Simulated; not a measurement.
# Eu2Si4, PBE: a self-consistent calculation at fixed positions

Program: an electronic-structure code (development build), plane waves with its own PAW datasets. The cell matches entry 1527357 of the Crystallography Open Database, at 1.010 times its volume per atom.

## Input

Lengths are in Å, energies in eV and positions fractional. Keys for the starting density, mixing and convergence are left out.

```yaml
crystal:
  lattice:
    - [-2.15888896, 2.15888896, 6.84684812]
    - [2.15888896, -2.15888896, 6.84684812]
    - [2.15888896, 2.15888896, -6.84684812]
  atoms:
    - { symbol: Eu, position: [0.0, 0.0, 0.0], spin: 7.0 }
    - { symbol: Eu, position: [0.75, 0.25, 0.5], spin: -7.0 }
    - { symbol: Si, position: [0.414, 0.414, 0.0] }
    - { symbol: Si, position: [0.164, 0.664, 0.5] }
    - { symbol: Si, position: [0.336, 0.836, 0.5] }
    - { symbol: Si, position: [0.586, 0.586, 0.0] }
kpoints:
  mp_grid: { grid: [5, 5, 6], shift: [0.0, 0.0, 0.5] }
magnetization:
  spin_polarized: true
scf:
  occupations: { method: methfessel_paxton, width: 0.2004 }
hamiltonian:
  pseudopotentials: { kind: paw }
  xc: pbe
basis:
  ecutwfc: 420
```

## Result

- Free energy: -20079.4502 eV per cell, -3346.5750 eV per atom (its zero depends on the PAW datasets)
- Energy extrapolated to zero smearing: -20079.4788 eV per cell
- Valence electrons: 50
- k-points at the start of the run: 45
- Spin: collinear
- Total spin moment of the cell: about 0.0 μB

Electrons near each atom are the smooth valence density's integral over a sphere (radii in Å: Eu 1.40, Si 1.40). The spheres may overlap, only waves up to 11 Å⁻¹ are summed, and the values aren't ionic charges. The spin moments are the program's own, from other spheres that don't overlap.

| Atom | Electrons | Spin moment, μB |
|---|---|---|
| Eu 1 | 14.83 | 6.68 |
| Eu 2 | 14.83 | -6.68 |
| Si 3 | 3.47 | -0.01 |
| Si 4 | 3.47 | 0.01 |
| Si 5 | 3.47 | 0.01 |
| Si 6 | 3.47 | -0.01 |

Long-wave Fourier components of the smooth valence density, as its integral over the cell times exp(-iG·r), in electrons:

| h k l | d, Å | Re | Im |
|---|---|---|---|
| 1 0 -1 | 4.118 | 8.69 | -8.69 |
| 0 1 0 | 4.118 | 8.69 | -8.69 |
| 0 1 -1 | 4.118 | 8.69 | 8.69 |
| 1 0 0 | 4.118 | 8.69 | 8.69 |
| 2 2 -2 | 3.423 | 18.1 | 0.00 |
| 2 1 -2 | 3.137 | 10.1 | 10.1 |
| 1 2 -2 | 3.137 | 10.1 | -10.1 |
| 1 2 -1 | 3.137 | 10.1 | 10.1 |
| 2 1 -1 | 3.137 | 10.1 | -10.1 |
| 1 1 -2 | 2.788 | 19.7 | 0.00 |
| 2 0 -1 | 2.788 | 19.7 | 0.00 |
| 0 2 -1 | 2.788 | 19.7 | 0.00 |
| 1 1 0 | 2.788 | 19.7 | 0.00 |
| 3 2 -3 | 2.313 | 7.94 | -7.94 |

This state isn't known to be the ground state.
